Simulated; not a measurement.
# LuF3, r2SCAN with spin-orbit coupling: a self-consistent calculation at fixed positions

Program: an electronic-structure code (development build), plane waves with its own PAW datasets. The cell is a known structure type with other elements put in, at an estimated volume. It was generated, and needn't be a real material.

## Input

Lengths are in Å, energies in eV and positions fractional. Keys for the starting density, mixing and convergence are left out.

```yaml
crystal:
  lattice:
    - [3.748702, 0.0, 0.0]
    - [0.0, 3.748702, 0.0]
    - [0.0, 0.0, 3.748702]
  atoms:
    - { symbol: Lu, position: [0.0, 0.0, 0.0] }
    - { symbol: F, position: [0.0, 0.5, 0.5] }
    - { symbol: F, position: [0.5, 0.0, 0.5] }
    - { symbol: F, position: [0.5, 0.5, 0.0] }
kpoints:
  mp_grid: { grid: [5, 5, 5], shift: [0.0, 0.0, 0.0] }
magnetization:
  noncollinear: true
  spin_orbit: true
scf:
  occupations: { method: fermi_dirac, width: 0.1307 }
hamiltonian:
  pseudopotentials: { kind: paw_fr }
  xc: r2scan
basis:
  ecutwfc: 500
```

## Result

- Free energy: -17153.6030 eV per cell, -4288.4007 eV per atom (its zero depends on the PAW datasets)
- Energy extrapolated to zero smearing: -17153.6030 eV per cell
- Valence electrons: 46
- k-points at the start of the run: 10
- Spin: spinor wavefunctions, with every site's spin moment under 0.01 μB

Electrons near each atom are the smooth valence density's integral over a sphere (radii in Å: Lu 1.40, F 0.96). The spheres may overlap, only waves up to 11 Å⁻¹ are summed, and the values aren't ionic charges.

| Atom | Electrons |
|---|---|
| Lu 1 | 22.33 |
| F 2 | 6.69 |
| F 3 | 6.69 |
| F 4 | 6.69 |

Long-wave Fourier components of the smooth valence density, as the integral over the cell of the density times exp(-iG·r), in electrons:

| h k l | d, Å | Re | Im |
|---|---|---|---|
| 0 0 1 | 3.749 | 12.8 | 0.00 |
| 0 1 0 | 3.749 | 12.8 | 0.00 |
| 1 0 0 | 3.749 | 12.8 | 0.00 |
| 0 1 1 | 2.651 | 10.8 | 0.00 |
| 0 1 -1 | 2.651 | 10.8 | 0.00 |
| 1 0 1 | 2.651 | 10.8 | 0.00 |
| 1 0 -1 | 2.651 | 10.8 | 0.00 |
| 1 1 0 | 2.651 | 10.8 | 0.00 |
| 1 -1 0 | 2.651 | 10.8 | 0.00 |
| 1 1 1 | 2.164 | 26.7 | 0.00 |
| 1 1 -1 | 2.164 | 26.7 | 0.00 |
| 1 -1 1 | 2.164 | 26.7 | 0.00 |
| 1 -1 -1 | 2.164 | 26.7 | 0.00 |
| 0 0 2 | 1.874 | 22.8 | 0.00 |

This state isn't known to be the ground state.
